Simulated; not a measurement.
# O2SeSm2, a composed functional: a self-consistent calculation at fixed positions

Program: an electronic-structure code (development build), plane waves with its own PAW datasets. The cell matches entry 2310834 of the Crystallography Open Database, at 1.044 times its volume per atom.

## Input

Lengths are in Å, energies in eV and positions fractional. Keys for the starting density, mixing and convergence are left out.

```yaml
crystal:
  lattice:
    - [3.972002, 0.0, 0.0]
    - [-1.986001, 3.439859, 0.0]
    - [0.0, 0.0, 7.010848]
  atoms:
    - { symbol: O, position: [0.3333, 0.6667, 0.62], spin: 0.0 }
    - { symbol: O, position: [0.6667, 0.3333, 0.38], spin: 0.0 }
    - { symbol: Se, position: [0.0, 0.0, 0.0], spin: 0.0 }
    - { symbol: Sm, position: [0.3333, 0.6667, 0.29], spin: 5.0 }
    - { symbol: Sm, position: [0.6667, 0.3333, 0.71], spin: -5.0 }
kpoints:
  mp_grid: { grid: [5, 5, 3], shift: [0, 0, 0] }
magnetization:
  spin_polarized: true
scf:
  occupations: { method: fermi_dirac, width: 0.0225 }
hamiltonian:
  pseudopotentials: { kind: paw }
  xc:
    exchange: pbe
    correlation: pbe
    exx: { coeff: 0.338, omega: 0.173 }
basis:
  ecutwfc: 420
```

## Result

- Free energy: -23110.6616 eV per cell, -4622.1323 eV per atom (its zero depends on the PAW datasets)
- Energy extrapolated to zero smearing: -23110.6616 eV per cell
- Valence electrons: 60
- k-points at the start of the run: 24
- Spin: collinear
- Total spin moment of the cell: about 0.0 μB

Electrons near each atom are the smooth valence density's integral over a sphere (radii in Å: O 0.95, Se 1.40, Sm 1.40). The spheres may overlap, only waves up to 11 Å⁻¹ are summed, and the values aren't ionic charges. The spin moments are the program's own, from other spheres that don't overlap.

| Atom | Electrons | Spin moment, μB |
|---|---|---|
| O 1 | 5.74 | 0.02 |
| O 2 | 5.74 | -0.02 |
| Se 3 | 15.17 | 0.00 |
| Sm 4 | 13.55 | 4.90 |
| Sm 5 | 13.55 | -4.90 |

Long-wave Fourier components of the smooth valence density, as its integral over the cell times exp(-iG·r), in electrons:

| h k l | d, Å | Re | Im |
|---|---|---|---|
| 0 0 1 | 7.011 | -0.40 | 0.00 |
| 0 0 2 | 3.505 | -4.47 | 0.00 |
| 0 1 0 | 3.440 | -2.83 | 0.00 |
| 1 0 0 | 3.440 | -2.83 | 0.00 |
| 1 -1 0 | 3.440 | -2.83 | 0.00 |
| 0 1 1 | 3.088 | 26.0 | 0.00 |
| 0 1 -1 | 3.088 | 7.65 | 0.00 |
| 1 0 1 | 3.088 | 7.65 | 0.00 |
| 1 0 -1 | 3.088 | 26.0 | 0.00 |
| 1 -1 1 | 3.088 | 26.0 | 0.00 |
| 1 -1 -1 | 3.088 | 7.66 | 0.00 |
| 0 1 2 | 2.455 | 16.1 | 0.00 |
| 0 1 -2 | 2.455 | 14.2 | 0.00 |
| 1 0 2 | 2.455 | 14.2 | 0.00 |

This state isn't known to be the ground state. An open f shell has many self-consistent states, and a run often ends in a higher one.
